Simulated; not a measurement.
# K4Si8O2Se2, r2SCAN: a self-consistent calculation at fixed positions

Program: an electronic-structure code (development build), plane waves with its own PAW datasets. The cell is a known structure type with other elements put in, at an estimated volume. It was generated, and needn't be a real material.

## Input

Lengths are in Å, energies in eV and positions fractional. Keys for the starting density, mixing and convergence are left out.

```yaml
crystal:
  lattice:
    - [6.497144, 0.0, 0.0]
    - [3.248572, -7.212941, 0.0]
    - [0.0, 0.0, -6.720721]
  atoms:
    - { symbol: K, position: [0.577, 0.846, 0.75] }
    - { symbol: K, position: [0.423, 0.154, 0.25] }
    - { symbol: Si, position: [0.6585, 0.2156, 0.5424] }
    - { symbol: Si, position: [0.3415, 0.7844, 0.0424] }
    - { symbol: Si, position: [0.8741, 0.7844, 0.4576] }
    - { symbol: Si, position: [0.1259, 0.2156, 0.9576] }
    - { symbol: Si, position: [0.3415, 0.7844, 0.4576] }
    - { symbol: Si, position: [0.6585, 0.2156, 0.9576] }
    - { symbol: Si, position: [0.1259, 0.2156, 0.5424] }
    - { symbol: Si, position: [0.8741, 0.7844, 0.0424] }
    - { symbol: O, position: [0.7719, 0.4562, 0.75] }
    - { symbol: O, position: [0.2281, 0.5438, 0.25] }
    - { symbol: K, position: [0.2521, 0.4958, 0.75] }
    - { symbol: K, position: [0.7479, 0.5042, 0.25] }
    - { symbol: Se, position: [0.89687, 0.20626, 0.75] }
    - { symbol: Se, position: [0.10313, 0.79374, 0.25] }
kpoints:
  mp_grid: { grid: [3, 3, 3], shift: [0.0, 0.0, 0.0] }
magnetization:
  spin_polarized: false
scf:
  occupations: { method: fermi_dirac }
  lower_state_search: "off"
hamiltonian:
  pseudopotentials: { kind: paw }
  xc: r2scan
total_charge: -1
basis:
  ecutwfc: 500
```

## Result

- Free energy: -23342.8853 eV per cell, -1458.9303 eV per atom (its zero depends on the PAW datasets)
- Energy extrapolated to zero smearing: -23342.7973 eV per cell
- Valence electrons: 113
- k-points at the start of the run: 8
- Spin: not polarised

Electrons near each atom are the smooth valence density's integral over a sphere (radii in Å: K 1.40, Si 1.40, O 0.95, Se 1.40). The spheres may overlap, only waves up to 11 Å⁻¹ are summed, and the values aren't ionic charges.

| Atom | Electrons |
|---|---|
| K 1 | 8.15 |
| K 2 | 8.15 |
| Si 3 | 3.51 |
| Si 4 | 3.51 |
| Si 5 | 3.51 |
| Si 6 | 3.51 |
| Si 7 | 3.51 |
| Si 8 | 3.51 |
| Si 9 | 3.51 |
| Si 10 | 3.51 |
| O 11 | 5.64 |
| O 12 | 5.64 |
| K 13 | 7.98 |
| K 14 | 7.98 |
| Se 15 | 16.65 |
| Se 16 | 16.65 |

Long-wave Fourier components of the smooth valence density, as its integral over the cell times exp(-iG·r), in electrons:

| h k l | d, Å | Re | Im |
|---|---|---|---|
| 0 1 0 | 7.213 | -4.38 | 0.00 |
| 1 0 0 | 5.924 | 12.5 | 0.00 |
| 1 1 0 | 5.924 | 12.5 | 0.00 |
| 0 1 1 | 4.917 | 22.9 | 0.00 |
| 0 1 -1 | 4.917 | -22.9 | 0.00 |
| 1 0 1 | 4.444 | -19.4 | 0.00 |
| 1 0 -1 | 4.444 | 19.4 | 0.00 |
| 1 1 1 | 4.444 | 19.4 | 0.00 |
| 1 1 -1 | 4.444 | -19.4 | 0.00 |
| 1 2 0 | 3.865 | -14.7 | 0.00 |
| 1 -1 0 | 3.865 | -14.7 | 0.00 |
| 0 2 0 | 3.607 | -16.1 | 0.00 |
| 0 0 2 | 3.360 | -45.0 | 0.00 |
| 1 2 1 | 3.351 | 34.7 | 0.00 |

This state isn't known to be the ground state.
